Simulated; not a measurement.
# YP6Ba2Nb, HSE06: a self-consistent calculation at fixed positions

Program: an electronic-structure code (development build), plane waves with its own PAW datasets. The cell is a known structure type with other elements put in, then strained and with its atoms displaced. It was generated, and needn't be a real material.

## Input

Lengths are in Å, energies in eV and positions fractional. Keys for the starting density, mixing and convergence are left out.

```yaml
crystal:
  lattice:
    - [-0.004045, 4.717157, 4.543485]
    - [4.672771, -0.069157, 4.608598]
    - [4.633401, 4.742899, -0.029788]
  atoms:
    - { symbol: "Y", position: [0.987304, 0.031083, 0.983567] }
    - { symbol: P, position: [0.747919, 0.236971, 0.304765] }
    - { symbol: P, position: [0.27528, 0.703753, 0.237855] }
    - { symbol: P, position: [0.276295, 0.74417, 0.722472] }
    - { symbol: P, position: [0.731036, 0.265674, 0.733328] }
    - { symbol: P, position: [0.287406, 0.251378, 0.738498] }
    - { symbol: P, position: [0.7431, 0.714105, 0.288084] }
    - { symbol: Ba, position: [0.260394, 0.265162, 0.244407] }
    - { symbol: Ba, position: [0.705749, 0.746909, 0.792227] }
    - { symbol: Nb, position: [0.479242, 0.534609, 0.4894] }
kpoints:
  mp_grid: { grid: [2, 2, 2], shift: [0, 0, 0] }
magnetization:
  spin_polarized: false
scf:
  occupations: { method: fermi_dirac }
hamiltonian:
  pseudopotentials: { kind: paw }
  xc: hse06
basis:
  ecutwfc: 420
```

## Result

The hybrid ran on the mesh above. Its free energy and density were then corrected to a 4×4×4 mesh, by adding the change that a PBE run showed between the two meshes.

- Free energy: -24850.6953 eV per cell, -2485.0695 eV per atom (its zero depends on the PAW datasets)
- Valence electrons: 74
- k-points at the start of the run: 8
- Spin: not polarised

Electrons near each atom are the smooth valence density's integral over a sphere (radii in Å: Y 1.40, P 1.39, Ba 1.40, Nb 1.40). The spheres may overlap, only waves up to 11 Å⁻¹ are summed, and the values aren't ionic charges.

| Atom | Electrons |
|---|---|
| Y 1 | 9.51 |
| P 2 | 4.65 |
| P 3 | 4.80 |
| P 4 | 4.99 |
| P 5 | 4.66 |
| P 6 | 4.80 |
| P 7 | 4.97 |
| Ba 8 | 7.43 |
| Ba 9 | 7.45 |
| Nb 10 | 12.92 |

Long-wave Fourier components of the smooth valence density, as its integral over the cell times exp(-iG·r), in electrons:

| h k l | d, Å | Re | Im |
|---|---|---|---|
| 0 1 0 | 5.457 | -4.77 | 0.46 |
| 0 0 1 | 5.396 | -3.02 | 0.20 |
| 1 0 0 | 5.356 | -6.90 | -0.81 |
| 1 1 1 | 5.352 | -2.36 | 0.24 |
| 1 0 1 | 4.764 | 11.5 | 0.83 |
| 0 1 1 | 4.655 | 12.0 | 1.19 |
| 1 1 0 | 4.590 | 12.4 | -2.29 |
| 1 -1 0 | 3.345 | 16.9 | 5.71 |
| 0 1 -1 | 3.339 | 16.8 | -3.61 |
| 1 1 2 | 3.314 | 17.6 | -1.44 |
| 1 2 1 | 3.281 | 16.5 | -2.64 |
| 2 1 1 | 3.272 | 16.8 | 0.97 |
| 1 0 -1 | 3.256 | 16.7 | 1.53 |
| 1 -1 1 | 2.882 | 0.10 | -0.88 |

This state isn't known to be the ground state.
